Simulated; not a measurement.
# BH4GeLi, PBE: a self-consistent calculation at fixed positions

Program: an electronic-structure code (development build), plane waves with its own PAW datasets. The cell is a known structure type with other elements put in, then strained and with its atoms displaced. It was generated, and needn't be a real material.

## Input

Lengths are in Å, energies in eV and positions fractional. Keys for the starting density, mixing and convergence are left out.

```yaml
crystal:
  lattice:
    - [-0.110598, 4.353866, 0.065917]
    - [4.47603, -0.110598, -0.164193]
    - [2.308571, 2.071108, -3.439122]
  atoms:
    - { symbol: B, position: [0.75164, 0.24385, 0.507661] }
    - { symbol: H, position: [0.42312, 0.272323, 0.744881] }
    - { symbol: H, position: [0.688747, 0.139801, 0.27795] }
    - { symbol: H, position: [0.84173, 0.963702, 0.735778] }
    - { symbol: H, position: [0.033126, 0.575843, 0.260975] }
    - { symbol: Ge, position: [0.002902, 0.000983, 0.994855] }
    - { symbol: Li, position: [0.513008, 0.50838, 0.991617] }
kpoints:
  mp_grid: { grid: [5, 5, 5], shift: [0.0, 0.5, 0.5] }
magnetization:
  spin_polarized: false
scf:
  occupations: { method: fermi_dirac }
  lower_state_search: "off"
hamiltonian:
  pseudopotentials: { kind: paw }
  xc: pbe
basis:
  ecutwfc: 420
```

## Result

- Free energy: -4714.9800 eV per cell, -673.5686 eV per atom (its zero depends on the PAW datasets)
- Energy extrapolated to zero smearing: -4714.9483 eV per cell
- Valence electrons: 24
- k-points at the start of the run: 63
- Spin: not polarised

Electrons near each atom are the smooth valence density's integral over a sphere (radii in Å: B 1.15, H 0.66, Ge 1.40, Li 1.40). The spheres may overlap, only waves up to 11 Å⁻¹ are summed, and the values aren't ionic charges.

| Atom | Electrons |
|---|---|
| B 1 | 2.92 |
| H 2 | 0.72 |
| H 3 | 0.67 |
| H 4 | 0.75 |
| H 5 | 0.74 |
| Ge 6 | 13.14 |
| Li 7 | 2.68 |

Long-wave Fourier components of the smooth valence density, as its integral over the cell times exp(-iG·r), in electrons:

| h k l | d, Å | Re | Im |
|---|---|---|---|
| 0 1 1 | 3.856 | 9.11 | 3.07 |
| 1 0 0 | 3.704 | 8.91 | 2.62 |
| 1 0 1 | 3.613 | 8.76 | -2.38 |
| 0 1 0 | 3.607 | 9.09 | -2.50 |
| 0 0 1 | 3.382 | 10.3 | 0.52 |
| 1 -1 0 | 3.193 | 9.89 | -0.16 |
| 1 1 1 | 3.042 | 9.82 | -0.05 |
| 1 -1 -1 | 2.410 | 10.9 | -2.29 |
| 1 1 2 | 2.297 | 10.6 | -1.51 |
| 1 -1 1 | 2.243 | 10.5 | 1.69 |
| 0 2 1 | 2.231 | 8.87 | -0.05 |
| 1 1 0 | 2.228 | 10.0 | 1.33 |
| 2 0 1 | 2.174 | 8.62 | -0.28 |
| 0 1 2 | 2.074 | 5.85 | 0.27 |

This state isn't known to be the ground state.
